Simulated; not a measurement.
# Ho2Te2, PBE: a self-consistent calculation at fixed positions

Program: an electronic-structure code (development build), plane waves with its own PAW datasets. The cell matches entry 4031650 of the Crystallography Open Database, at 1.006 times its volume per atom.

## Input

Lengths are in Å, energies in eV and positions fractional. Keys for the starting density, mixing and convergence are left out.

```yaml
crystal:
  lattice:
    - [3.04219707, 6.08439413, 3.04219707]
    - [3.04219707, 0.0, 3.04219707]
    - [-3.04219707, 0.0, 3.04219707]
  atoms:
    - { symbol: Ho, position: [0.0, 0.0, 0.0], spin: 4.0 }
    - { symbol: Ho, position: [0.5, 0.0, 0.5], spin: -4.0 }
    - { symbol: Te, position: [0.0, 0.5, 0.5], spin: 0.0 }
    - { symbol: Te, position: [0.5, 0.5, 0.0], spin: 0.0 }
kpoints:
  mp_grid: { grid: [3, 5, 4], shift: [0.0, 0.5, 0.5] }
magnetization:
  spin_polarized: true
scf:
  occupations: { method: fermi_dirac }
hamiltonian:
  pseudopotentials: { kind: paw }
  xc: pbe
basis:
  ecutwfc: 420
```

## Result

- Free energy: -36604.6091 eV per cell, -9151.1523 eV per atom (its zero depends on the PAW datasets)
- Energy extrapolated to zero smearing: -36604.5065 eV per cell
- Valence electrons: 74
- k-points at the start of the run: 16
- Spin: collinear
- Total spin moment of the cell: about 0.0 μB

Electrons near each atom are the smooth valence density's integral over a sphere (radii in Å: Ho 1.40, Te 1.40). The spheres may overlap, only waves up to 11 Å⁻¹ are summed, and the values aren't ionic charges. The spin moments are the program's own, from other spheres that don't overlap.

| Atom | Electrons | Spin moment, μB |
|---|---|---|
| Ho 1 | 18.95 | 3.36 |
| Ho 2 | 18.95 | -3.36 |
| Te 3 | 14.33 | 0.00 |
| Te 4 | 14.33 | 0.00 |

Long-wave Fourier components of the smooth valence density, as its integral over the cell times exp(-iG·r), in electrons:

| h k l | d, Å | Re | Im |
|---|---|---|---|
| 0 1 0 | 3.513 | 8.47 | 0.00 |
| 1 0 1 | 3.513 | 8.46 | 0.00 |
| 1 0 -1 | 3.513 | 8.46 | 0.00 |
| 2 1 0 | 3.513 | 8.47 | 0.00 |
| 1 1 1 | 3.042 | 46.4 | 0.00 |
| 1 1 -1 | 3.042 | 46.4 | 0.00 |
| 2 0 0 | 3.042 | 46.4 | 0.00 |
| 0 0 2 | 2.151 | 33.6 | 0.00 |
| 2 2 0 | 2.151 | 33.6 | 0.00 |
| 1 -1 1 | 2.151 | 33.6 | 0.00 |
| 1 -1 -1 | 2.151 | 33.6 | 0.00 |
| 3 1 1 | 2.151 | 33.6 | 0.00 |
| 3 1 -1 | 2.151 | 33.6 | 0.00 |
| 0 1 2 | 1.835 | 6.41 | 0.00 |

This state isn't known to be the ground state. An open f shell has many self-consistent states, and a run often ends in a higher one.
